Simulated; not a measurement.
# Pr4Ge6Li4, PBE: a self-consistent calculation at fixed positions

Program: an electronic-structure code (development build), plane waves with its own PAW datasets. The cell is strained, with displaced atoms. It was generated, and needn't be a real material.

## Input

Lengths are in Å, energies in eV and positions fractional. Keys for the starting density, mixing and convergence are left out.

```yaml
crystal:
  lattice:
    - [4.420902, -0.113647, 0.029015]
    - [2.449897, -9.718242, -0.009938]
    - [-0.045132, -0.018047, -7.000598]
  atoms:
    - { symbol: Pr, position: [0.475071, 0.094924, 0.74503] }
    - { symbol: Pr, position: [0.570039, 0.897788, 0.232665] }
    - { symbol: Pr, position: [0.650514, 0.685302, 0.766975] }
    - { symbol: Pr, position: [0.352083, 0.312765, 0.247552] }
    - { symbol: Ge, position: [0.071773, 0.882702, 0.939522] }
    - { symbol: Ge, position: [0.960664, 0.117072, 0.441836] }
    - { symbol: Ge, position: [0.932964, 0.12285, 0.071867] }
    - { symbol: Ge, position: [0.041076, 0.873155, 0.566574] }
    - { symbol: Ge, position: [0.251643, 0.450438, 0.746134] }
    - { symbol: Ge, position: [0.717695, 0.555791, 0.252218] }
    - { symbol: Li, position: [0.184228, 0.624266, 0.460282] }
    - { symbol: Li, position: [0.79886, 0.38264, 0.942274] }
    - { symbol: Li, position: [0.812734, 0.391975, 0.569848] }
    - { symbol: Li, position: [0.192076, 0.616356, 0.061232] }
kpoints:
  mp_grid: { grid: [4, 2, 3], shift: [0.0, 0.0, 0.0] }
magnetization:
  spin_polarized: false
scf:
  occupations: { method: fermi_dirac }
  lower_state_search: "off"
hamiltonian:
  pseudopotentials: { kind: paw }
  xc: pbe
basis:
  ecutwfc: 420
```

## Result

- Free energy: -54333.6288 eV per cell, -3880.9735 eV per atom (its zero depends on the PAW datasets)
- Energy extrapolated to zero smearing: -54332.6942 eV per cell
- Valence electrons: 148
- k-points at the start of the run: 14
- Spin: not polarised

Electrons near each atom are the smooth valence density's integral over a sphere (radii in Å: Pr 1.40, Ge 1.40, Li 1.40). The spheres may overlap, only waves up to 11 Å⁻¹ are summed, and the values aren't ionic charges.

| Atom | Electrons |
|---|---|
| Pr 1 | 10.39 |
| Pr 2 | 10.38 |
| Pr 3 | 10.43 |
| Pr 4 | 10.41 |
| Ge 5 | 13.09 |
| Ge 6 | 13.03 |
| Ge 7 | 13.06 |
| Ge 8 | 13.05 |
| Ge 9 | 12.94 |
| Ge 10 | 12.89 |
| Li 11 | 2.91 |
| Li 12 | 2.88 |
| Li 13 | 2.86 |
| Li 14 | 2.90 |

Long-wave Fourier components of the smooth valence density, as its integral over the cell times exp(-iG·r), in electrons:

| h k l | d, Å | Re | Im |
|---|---|---|---|
| 0 1 0 | 9.652 | 15.1 | 1.35 |
| 0 0 1 | 7.000 | 1.39 | 0.21 |
| 0 1 1 | 5.682 | -9.13 | 0.47 |
| 0 1 -1 | 5.652 | 10.4 | 1.53 |
| 0 2 0 | 4.826 | 15.6 | -0.68 |
| 1 1 0 | 4.353 | 15.6 | 1.32 |
| 1 0 0 | 4.259 | 18.3 | 1.71 |
| 0 2 1 | 3.984 | -9.09 | 2.50 |
| 0 2 -1 | 3.963 | 8.36 | -0.19 |
| 1 2 0 | 3.730 | 26.2 | 1.59 |
| 1 1 -1 | 3.716 | 18.0 | -0.55 |
| 1 1 1 | 3.677 | -16.6 | -3.08 |
| 1 0 -1 | 3.661 | -19.7 | -0.62 |
| 1 0 1 | 3.616 | 14.3 | 2.28 |

This state isn't known to be the ground state.
